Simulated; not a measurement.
# HgFCH3, r2SCANh: a self-consistent calculation at fixed positions

Program: an electronic-structure code (development build), plane waves with its own PAW datasets. The system is an isolated atom, molecule or cluster in a periodic box.

## Input

Lengths are in Å, energies in eV and positions fractional. Keys for the starting density, mixing and convergence are left out.

```yaml
crystal:
  lattice:
    - [11.03108, 0.0, 0.0]
    - [0.0, 12.191096, 0.0]
    - [0.0, 0.0, 9.841849]
  atoms:
    - { symbol: Hg, position: [0.536436434, 0.46186323, 0.446849186] }
    - { symbol: F, position: [0.626694228, 0.337784702, 0.418413836] }
    - { symbol: C, position: [0.440835983, 0.589225965, 0.478879496] }
    - { symbol: H, position: [0.496595844, 0.662215298, 0.461834519] }
    - { symbol: H, position: [0.373305772, 0.593290055, 0.420585894] }
    - { symbol: H, position: [0.422323193, 0.594322797, 0.581586164] }
kpoints:
  mp_grid: { grid: [1, 1, 1], shift: [0, 0, 0] }
magnetization:
  spin_polarized: false
scf:
  occupations: { method: fermi_dirac }
hamiltonian:
  pseudopotentials: { kind: paw }
  xc: r2scanh
basis:
  ecutwfc: 500
```

## Result

- Free energy: -14934.1256 eV per cell, -2489.0209 eV per atom (its zero depends on the PAW datasets)
- Valence electrons: 34
- k-points at the start of the run: 1
- Spin: not polarised

Electrons near each atom are the smooth valence density's integral over a sphere (radii in Å: Hg 1.40, F 0.96, C 1.06, H 0.66). The spheres may overlap, only waves up to 11 Å⁻¹ are summed, and the values aren't ionic charges.

| Atom | Electrons |
|---|---|
| Hg 1 | 19.18 |
| F 2 | 6.81 |
| C 3 | 4.83 |
| H 4 | 0.87 |
| H 5 | 1.09 |
| H 6 | 0.95 |

Long-wave Fourier components of the smooth valence density, as its integral over the cell times exp(-iG·r), in electrons:

| h k l | d, Å | Re | Im |
|---|---|---|---|
| 0 1 0 | 12.191 | -27.7 | -6.68 |
| 1 0 0 | 11.031 | -29.5 | 6.85 |
| 0 0 1 | 9.842 | -30.4 | -10.4 |
| 1 1 0 | 8.180 | 31.3 | 0.36 |
| 1 -1 0 | 8.180 | 18.0 | -9.49 |
| 0 1 1 | 7.658 | 21.0 | 13.7 |
| 0 1 -1 | 7.658 | 28.8 | -2.49 |
| 1 0 1 | 7.344 | 30.0 | 2.87 |
| 1 0 -1 | 7.344 | 23.0 | -14.7 |
| 1 1 1 | 6.291 | -27.3 | -9.79 |
| 1 1 -1 | 6.291 | -28.6 | 9.44 |
| 1 -1 1 | 6.291 | -21.7 | 3.56 |
| 1 -1 -1 | 6.291 | -11.2 | 12.7 |
| 0 2 0 | 6.096 | 14.2 | 8.38 |

This state isn't known to be the ground state.
